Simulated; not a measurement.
# TlHgN3O6B, r2SCAN: a self-consistent calculation at fixed positions

Program: an electronic-structure code (development build), plane waves with its own PAW datasets. The cell is a crystal's, with a point defect. It was generated, and needn't be a real material.

## Input

Lengths are in Å, energies in eV and positions fractional. Keys for the starting density, mixing and convergence are left out.

```yaml
crystal:
  lattice:
    - [5.510282, -0.016416, 0.004048]
    - [-0.016416, 5.593462, 0.00262]
    - [0.004048, 0.00262, 5.550605]
  atoms:
    - { symbol: Tl, position: [0.993739, 0.016452, 0.006202] }
    - { symbol: Hg, position: [0.506192, 0.499042, 0.490672] }
    - { symbol: "N", position: [0.999146, 0.513927, 0.480634] }
    - { symbol: "N", position: [0.498335, 0.994392, 0.488625] }
    - { symbol: "N", position: [0.503088, 0.486705, 0.995835] }
    - { symbol: O, position: [0.99362, 0.239884, 0.501909] }
    - { symbol: O, position: [0.983191, 0.771661, 0.497045] }
    - { symbol: O, position: [0.497012, 0.002048, 0.244658] }
    - { symbol: O, position: [0.502576, 0.002307, 0.764318] }
    - { symbol: O, position: [0.239515, 0.50731, 0.994757] }
    - { symbol: O, position: [0.746556, 0.497557, 0.008605] }
    - { symbol: B, position: [0.722114, 0.202088, 0.251188] }
kpoints:
  mp_grid: { grid: [3, 3, 3], shift: [0.0, 0.5, 0.0] }
magnetization:
  spin_polarized: false
scf:
  occupations: { method: fermi_dirac }
  lower_state_search: "off"
hamiltonian:
  pseudopotentials: { kind: paw }
  xc: r2scan
total_charge: -2
basis:
  ecutwfc: 500
```

## Result

- Free energy: -29965.3628 eV per cell, -2497.1136 eV per atom (its zero depends on the PAW datasets)
- Energy extrapolated to zero smearing: -29965.1533 eV per cell
- Valence electrons: 89
- k-points at the start of the run: 14
- Spin: not polarised

Electrons near each atom are the smooth valence density's integral over a sphere (radii in Å: Tl 1.40, Hg 1.40, N 1.02, O 0.95, B 1.15). The spheres may overlap, only waves up to 11 Å⁻¹ are summed, and the values aren't ionic charges.

| Atom | Electrons |
|---|---|
| Tl 1 | 11.30 |
| Hg 2 | 18.61 |
| N 3 | 4.90 |
| N 4 | 5.16 |
| N 5 | 5.24 |
| O 6 | 5.52 |
| O 7 | 5.59 |
| O 8 | 5.83 |
| O 9 | 5.50 |
| O 10 | 5.55 |
| O 11 | 5.73 |
| B 12 | 2.66 |

Long-wave Fourier components of the smooth valence density, as its integral over the cell times exp(-iG·r), in electrons:

| h k l | d, Å | Re | Im |
|---|---|---|---|
| 0 1 0 | 5.593 | -9.28 | -3.21 |
| 0 0 1 | 5.551 | -10.5 | -4.45 |
| 1 0 0 | 5.510 | -11.1 | 4.05 |
| 0 1 1 | 3.942 | 7.97 | -1.00 |
| 0 1 -1 | 3.938 | 11.1 | -1.87 |
| 1 -1 0 | 3.937 | 8.77 | 0.09 |
| 1 1 0 | 3.914 | 12.2 | 0.40 |
| 1 0 1 | 3.913 | 11.5 | -0.55 |
| 1 0 -1 | 3.908 | 7.38 | -1.30 |
| 1 -1 1 | 3.212 | 1.31 | 2.29 |
| 1 -1 -1 | 3.211 | 2.25 | 0.36 |
| 1 1 1 | 3.201 | 3.16 | -1.41 |
| 1 1 -1 | 3.196 | 2.90 | 1.65 |
| 0 2 0 | 2.797 | 34.2 | -1.28 |

This state isn't known to be the ground state.
